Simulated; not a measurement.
# Rb2Au2Se2, r2SCAN: a self-consistent calculation at fixed positions

Program: an electronic-structure code (development build), plane waves with its own PAW datasets. The cell is a known structure type with other elements put in, at an estimated volume. It was generated, and needn't be a real material.

## Input

Lengths are in Å, energies in eV and positions fractional. Keys for the starting density, mixing and convergence are left out.

```yaml
crystal:
  lattice:
    - [3.340411, 4.085072, 0.0]
    - [3.340411, -4.085072, 0.0]
    - [0.0, 0.0, -6.63755]
  atoms:
    - { symbol: Rb, position: [0.3753, 0.6247, 0.75] }
    - { symbol: Rb, position: [0.6247, 0.3753, 0.25] }
    - { symbol: Au, position: [0.0, 0.0, 0.0] }
    - { symbol: Au, position: [0.0, 0.0, 0.5] }
    - { symbol: Se, position: [0.8, 0.2, 0.75] }
    - { symbol: Se, position: [0.2, 0.8, 0.25] }
kpoints:
  mp_grid: { grid: [4, 4, 3], shift: [0.5, 0.5, 0.5] }
magnetization:
  spin_polarized: false
scf:
  occupations: { method: fermi_dirac }
  lower_state_search: "off"
hamiltonian:
  pseudopotentials: { kind: paw }
  xc: r2scan
basis:
  ecutwfc: 500
```

## Result

- Free energy: -43844.0694 eV per cell, -7307.3449 eV per atom (its zero depends on the PAW datasets)
- Energy extrapolated to zero smearing: -43844.0694 eV per cell
- Valence electrons: 88
- k-points at the start of the run: 12
- Spin: not polarised

Electrons near each atom are the smooth valence density's integral over a sphere (radii in Å: Rb 1.40, Au 1.40, Se 1.40). The spheres may overlap, only waves up to 11 Å⁻¹ are summed, and the values aren't ionic charges.

| Atom | Electrons |
|---|---|
| Rb 1 | 7.48 |
| Rb 2 | 7.48 |
| Au 3 | 18.06 |
| Au 4 | 18.06 |
| Se 5 | 15.38 |
| Se 6 | 15.38 |

Long-wave Fourier components of the smooth valence density, as its integral over the cell times exp(-iG·r), in electrons:

| h k l | d, Å | Re | Im |
|---|---|---|---|
| 0 1 0 | 5.172 | 31.3 | 0.00 |
| 1 0 0 | 5.172 | 31.3 | 0.00 |
| 1 -1 0 | 4.085 | 8.05 | 0.00 |
| 0 1 1 | 4.080 | 16.4 | 0.00 |
| 0 1 -1 | 4.080 | -16.4 | 0.00 |
| 1 0 1 | 4.080 | -16.4 | 0.00 |
| 1 0 -1 | 4.080 | 16.4 | 0.00 |
| 1 -1 1 | 3.479 | -23.8 | 0.00 |
| 1 -1 -1 | 3.479 | 23.8 | 0.00 |
| 1 1 0 | 3.340 | 57.9 | 0.00 |
| 0 0 2 | 3.319 | -7.30 | 0.00 |
| 0 1 2 | 2.793 | 21.0 | 0.00 |
| 0 1 -2 | 2.793 | 21.0 | 0.00 |
| 1 0 2 | 2.793 | 21.0 | 0.00 |

This state isn't known to be the ground state.
